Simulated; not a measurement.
# Pb2Cl6Cs2, r2SCAN: a self-consistent calculation at fixed positions

Program: an electronic-structure code (development build), plane waves with its own PAW datasets. The cell is strained, with displaced atoms. It was generated, and needn't be a real material.

## Input

Lengths are in Å, energies in eV and positions fractional. Keys for the starting density, mixing and convergence are left out.

```yaml
crystal:
  lattice:
    - [5.37192, 0.127801, -5.067542]
    - [-0.024667, 5.723338, -0.152467]
    - [5.925314, -0.177134, 5.620936]
  atoms:
    - { symbol: Pb, position: [0.997126, 0.488179, 0.501839] }
    - { symbol: Pb, position: [0.49855, 0.496506, 0.998042] }
    - { symbol: Cl, position: [0.235042, 0.500212, 0.745277] }
    - { symbol: Cl, position: [0.759281, 0.497953, 0.254262] }
    - { symbol: Cl, position: [0.98777, 0.997405, 0.485779] }
    - { symbol: Cl, position: [0.492095, 0.999528, 0.999006] }
    - { symbol: Cl, position: [0.254531, 0.490604, 0.262634] }
    - { symbol: Cl, position: [0.759575, 0.500582, 0.749988] }
    - { symbol: Cs, position: [0.989657, 0.994203, 0.003276] }
    - { symbol: Cs, position: [0.490592, 0.990113, 0.497064] }
kpoints:
  mp_grid: { grid: [3, 3, 3], shift: [0.0, 0.5, 0.0] }
magnetization:
  spin_polarized: false
scf:
  occupations: { method: fermi_dirac }
  lower_state_search: "off"
hamiltonian:
  pseudopotentials: { kind: paw }
  xc: r2scan
basis:
  ecutwfc: 500
```

## Result

- Free energy: -41731.8056 eV per cell, -4173.1806 eV per atom (its zero depends on the PAW datasets)
- Energy extrapolated to zero smearing: -41731.8056 eV per cell
- Valence electrons: 88
- k-points at the start of the run: 14
- Spin: not polarised

Electrons near each atom are the smooth valence density's integral over a sphere (radii in Å: Pb 1.40, Cl 1.28, Cs 1.40). The spheres may overlap, only waves up to 11 Å⁻¹ are summed, and the values aren't ionic charges.

| Atom | Electrons |
|---|---|
| Pb 1 | 11.91 |
| Pb 2 | 11.82 |
| Cl 3 | 6.23 |
| Cl 4 | 6.22 |
| Cl 5 | 6.22 |
| Cl 6 | 6.22 |
| Cl 7 | 6.26 |
| Cl 8 | 6.27 |
| Cs 9 | 6.66 |
| Cs 10 | 6.66 |

Long-wave Fourier components of the smooth valence density, as its integral over the cell times exp(-iG·r), in electrons:

| h k l | d, Å | Re | Im |
|---|---|---|---|
| 0 0 1 | 8.149 | -0.89 | -0.54 |
| 1 0 0 | 7.370 | 1.19 | 0.33 |
| 0 1 0 | 5.717 | -21.7 | -0.74 |
| 1 0 1 | 5.627 | -21.6 | 0.35 |
| 1 0 -1 | 5.319 | -21.4 | 0.06 |
| 0 1 -1 | 4.782 | 1.15 | 1.29 |
| 1 1 0 | 4.596 | -1.21 | -0.51 |
| 0 1 1 | 4.584 | 0.35 | -0.56 |
| 1 -1 0 | 4.443 | -0.70 | 0.65 |
| 0 0 2 | 4.074 | 18.6 | 1.69 |
| 1 -1 1 | 4.019 | 18.4 | -2.74 |
| 1 1 -1 | 4.004 | 18.3 | 1.94 |
| 1 1 1 | 4.001 | 18.3 | 0.23 |
| 1 -1 -1 | 3.792 | 17.5 | -0.17 |

This state isn't known to be the ground state.
